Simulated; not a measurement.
# Dy2Te2, PBE +U: a self-consistent calculation at fixed positions

Program: an electronic-structure code (development build), plane waves with its own PAW datasets. The cell is a known structure type with other elements put in, at an estimated volume. It was generated, and needn't be a real material.

## Input

Lengths are in Å, energies in eV and positions fractional. Keys for the starting density, mixing and convergence are left out.

```yaml
crystal:
  lattice:
    - [6.46244762, 3.23122381, 3.23122381]
    - [3.23122381, 6.46244762, 3.23122381]
    - [3.23122381, 3.23122381, 6.46244762]
  atoms:
    - { symbol: Dy, position: [0.0, 0.0, 0.0], spin: 4.0 }
    - { symbol: Dy, position: [0.5, 0.5, 0.5], spin: -4.0 }
    - { symbol: Te, position: [0.25, 0.25, 0.25] }
    - { symbol: Te, position: [0.75, 0.75, 0.75] }
kpoints:
  mp_grid: { grid: [5, 5, 5], shift: [0.0, 0.0, 0.0] }
magnetization:
  spin_polarized: true
scf:
  occupations: { method: fermi_dirac, width: 0.0818 }
hamiltonian:
  pseudopotentials: { kind: paw }
  xc: pbe
  hubbard:
    projectors: all-electron-ortho-atomic
    sites: [{ species: Dy, l: f, u_eff: 7.32 }]
basis:
  ecutwfc: 420
```

## Result

- Free energy: -35175.5475 eV per cell, -8793.8869 eV per atom (its zero depends on the PAW datasets)
- Energy extrapolated to zero smearing: -35175.5468 eV per cell
- Valence electrons: 72
- k-points at the start of the run: 63 (the crystal's symmetry wasn't imposed)
- Spin: collinear
- Total spin moment of the cell: about 0.0 μB

Electrons near each atom are the smooth valence density's integral over a sphere (radii in Å: Dy 1.40, Te 1.40). The spheres may overlap, only waves up to 11 Å⁻¹ are summed, and the values aren't ionic charges. The spin moments are the program's own, from other spheres that don't overlap.

| Atom | Electrons | Spin moment, μB |
|---|---|---|
| Dy 1 | 17.89 | 4.02 |
| Dy 2 | 17.89 | -4.02 |
| Te 3 | 14.26 | 0.00 |
| Te 4 | 14.26 | 0.00 |

Long-wave Fourier components of the smooth valence density, as its integral over the cell times exp(-iG·r), in electrons:

| h k l | d, Å | Re | Im |
|---|---|---|---|
| 0 1 1 | 3.731 | 6.75 | 0.00 |
| 1 0 1 | 3.731 | 6.75 | 0.00 |
| 1 1 0 | 3.731 | 6.75 | 0.00 |
| 2 2 2 | 3.731 | 6.75 | 0.00 |
| 1 1 2 | 3.231 | 46.9 | 0.00 |
| 2 1 1 | 3.231 | 46.9 | 0.00 |
| 1 2 1 | 3.231 | 47.0 | 0.00 |
| 1 0 -1 | 2.285 | 34.6 | 0.00 |
| 3 2 3 | 2.285 | 34.6 | 0.00 |
| 3 3 2 | 2.285 | 34.6 | 0.00 |
| 0 1 -1 | 2.285 | 34.6 | 0.00 |
| 1 -1 0 | 2.285 | 34.6 | 0.00 |
| 2 3 3 | 2.285 | 34.6 | 0.00 |
| 3 1 2 | 1.948 | 5.74 | 0.00 |

This state isn't known to be the ground state. An open f shell has many self-consistent states, and a run often ends in a higher one.
